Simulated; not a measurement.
# Ga4H4Sr2, a composed functional: a self-consistent calculation at fixed positions

Program: an electronic-structure code (development build), plane waves with its own PAW datasets. The cell is a slab in vacuum. It was generated, and needn't be a real material.

## Input

Lengths are in Å, energies in eV and positions fractional. Keys for the starting density, mixing and convergence are left out.

```yaml
crystal:
  lattice:
    - [4.291455, 0.0, 0.0]
    - [2.101982, -3.707601, 0.0]
    - [0.0, 0.0, 19.429687]
  atoms:
    - { symbol: Ga, position: [0.351998, 0.327062, 0.178498] }
    - { symbol: Ga, position: [0.367881, 0.327202, 0.411664] }
    - { symbol: Ga, position: [0.654814, 0.679826, 0.195975] }
    - { symbol: Ga, position: [0.710958, 0.670145, 0.427968] }
    - { symbol: H, position: [0.342585, 0.323255, 0.090199] }
    - { symbol: H, position: [0.34293, 0.357841, 0.329039] }
    - { symbol: H, position: [0.663142, 0.66843, 0.043757] }
    - { symbol: H, position: [0.688513, 0.677937, 0.279617] }
    - { symbol: Sr, position: [0.020138, 0.970465, 0.070736] }
    - { symbol: Sr, position: [0.029283, 0.009258, 0.306393] }
kpoints:
  mp_grid: { grid: [5, 5, 1], shift: [0.5, 0.0, 0.0] }
magnetization:
  spin_polarized: false
scf:
  occupations: { method: fermi_dirac, width: 0.1028 }
  lower_state_search: "off"
hamiltonian:
  pseudopotentials: { kind: paw }
  xc:
    exchange: { pbe: { weight: 1.0, kappa: 1.291, mu: 0.1176 } }
    correlation: lyp
basis:
  ecutwfc: 420
```

## Result

- Free energy: -21972.5808 eV per cell, -2197.2581 eV per atom (its zero depends on the PAW datasets)
- Energy extrapolated to zero smearing: -21972.5485 eV per cell
- Valence electrons: 76
- k-points at the start of the run: 13
- Spin: not polarised

Electrons near each atom are the smooth valence density's integral over a sphere (radii in Å: Ga 1.40, H 0.66, Sr 1.40). The spheres may overlap, only waves up to 11 Å⁻¹ are summed, and the values aren't ionic charges.

| Atom | Electrons |
|---|---|
| Ga 1 | 12.33 |
| Ga 2 | 12.38 |
| Ga 3 | 12.39 |
| Ga 4 | 12.04 |
| H 5 | 0.68 |
| H 6 | 0.70 |
| H 7 | 0.63 |
| H 8 | 0.70 |
| Sr 9 | 8.03 |
| Sr 10 | 8.09 |

Long-wave Fourier components of the smooth valence density, as its integral over the cell times exp(-iG·r), in electrons:

| h k l | d, Å | Re | Im |
|---|---|---|---|
| 0 0 1 | 19.430 | -6.09 | -52.1 |
| 0 0 2 | 9.715 | -5.58 | 1.95 |
| 0 0 3 | 6.477 | -12.2 | -19.4 |
| 0 0 4 | 4.857 | -9.80 | 24.6 |
| 0 0 5 | 3.886 | 23.3 | -8.55 |
| 1 0 0 | 3.733 | -11.3 | 0.92 |
| 0 1 0 | 3.708 | -8.90 | 0.95 |
| 1 1 0 | 3.695 | -10.6 | 2.10 |
| 1 0 1 | 3.666 | 5.52 | 5.80 |
| 1 0 -1 | 3.666 | 6.32 | -11.7 |
| 0 1 1 | 3.642 | 7.18 | 6.53 |
| 0 1 -1 | 3.642 | 7.51 | -5.90 |
| 1 1 1 | 3.630 | 9.48 | 6.56 |
| 1 1 -1 | 3.630 | 7.23 | -7.80 |

This state isn't known to be the ground state.
